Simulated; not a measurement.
# F6TiK2, r2SCAN: a self-consistent calculation at fixed positions

Program: an electronic-structure code (development build), plane waves with its own PAW datasets. The cell matches entry 2310962 of the Crystallography Open Database, at 1.020 times its volume per atom.

## Input

Lengths are in Å, energies in eV and positions fractional. Keys for the starting density, mixing and convergence are left out.

```yaml
crystal:
  lattice:
    - [5.753397, 0.0, 0.0]
    - [-2.876699, 4.982593, 0.0]
    - [0.0, 0.0, 4.687282]
  atoms:
    - { symbol: F, position: [0.156, 0.844, 0.244] }
    - { symbol: F, position: [0.156, 0.312, 0.244] }
    - { symbol: F, position: [0.688, 0.844, 0.244] }
    - { symbol: F, position: [0.844, 0.156, 0.756] }
    - { symbol: F, position: [0.312, 0.156, 0.756] }
    - { symbol: F, position: [0.844, 0.688, 0.756] }
    - { symbol: Ti, position: [0.0, 0.0, 0.0] }
    - { symbol: K, position: [0.3333, 0.6667, 0.7] }
    - { symbol: K, position: [0.6667, 0.3333, 0.3] }
kpoints:
  mp_grid: { grid: [4, 4, 4], shift: [0.0, 0.0, 0.5] }
magnetization:
  spin_polarized: false
scf:
  occupations: { method: fermi_dirac, width: 0.0171 }
hamiltonian:
  pseudopotentials: { kind: paw }
  xc: r2scan
basis:
  ecutwfc: 500
```

## Result

- Free energy: -10461.9453 eV per cell, -1162.4384 eV per atom (its zero depends on the PAW datasets)
- Energy extrapolated to zero smearing: -10461.9453 eV per cell
- Valence electrons: 72
- k-points at the start of the run: 20
- Spin: not polarised

Electrons near each atom are the smooth valence density's integral over a sphere (radii in Å: F 0.96, Ti 1.40, K 1.40). The spheres may overlap, only waves up to 11 Å⁻¹ are summed, and the values aren't ionic charges.

| Atom | Electrons |
|---|---|
| F 1 | 6.72 |
| F 2 | 6.72 |
| F 3 | 6.72 |
| F 4 | 6.72 |
| F 5 | 6.72 |
| F 6 | 6.72 |
| Ti 7 | 11.77 |
| K 8 | 7.82 |
| K 9 | 7.82 |

Long-wave Fourier components of the smooth valence density, as its integral over the cell times exp(-iG·r), in electrons:

| h k l | d, Å | Re | Im |
|---|---|---|---|
| 0 1 0 | 4.983 | 11.9 | 0.00 |
| 1 0 0 | 4.983 | 11.9 | 0.00 |
| 1 -1 0 | 4.983 | 11.9 | 0.00 |
| 0 0 1 | 4.687 | 6.34 | 0.00 |
| 1 0 1 | 3.414 | 10.3 | 0.00 |
| 1 0 -1 | 3.414 | 9.08 | 0.00 |
| 0 1 1 | 3.414 | 9.08 | 0.00 |
| 0 1 -1 | 3.414 | 10.3 | 0.00 |
| 1 -1 1 | 3.414 | 9.08 | 0.00 |
| 1 -1 -1 | 3.414 | 10.3 | 0.00 |
| 1 1 0 | 2.877 | 6.18 | 0.00 |
| 2 -1 0 | 2.877 | 6.18 | 0.00 |
| 1 -2 0 | 2.877 | 6.18 | 0.00 |
| 0 2 0 | 2.491 | -12.5 | 0.00 |

This state isn't known to be the ground state.
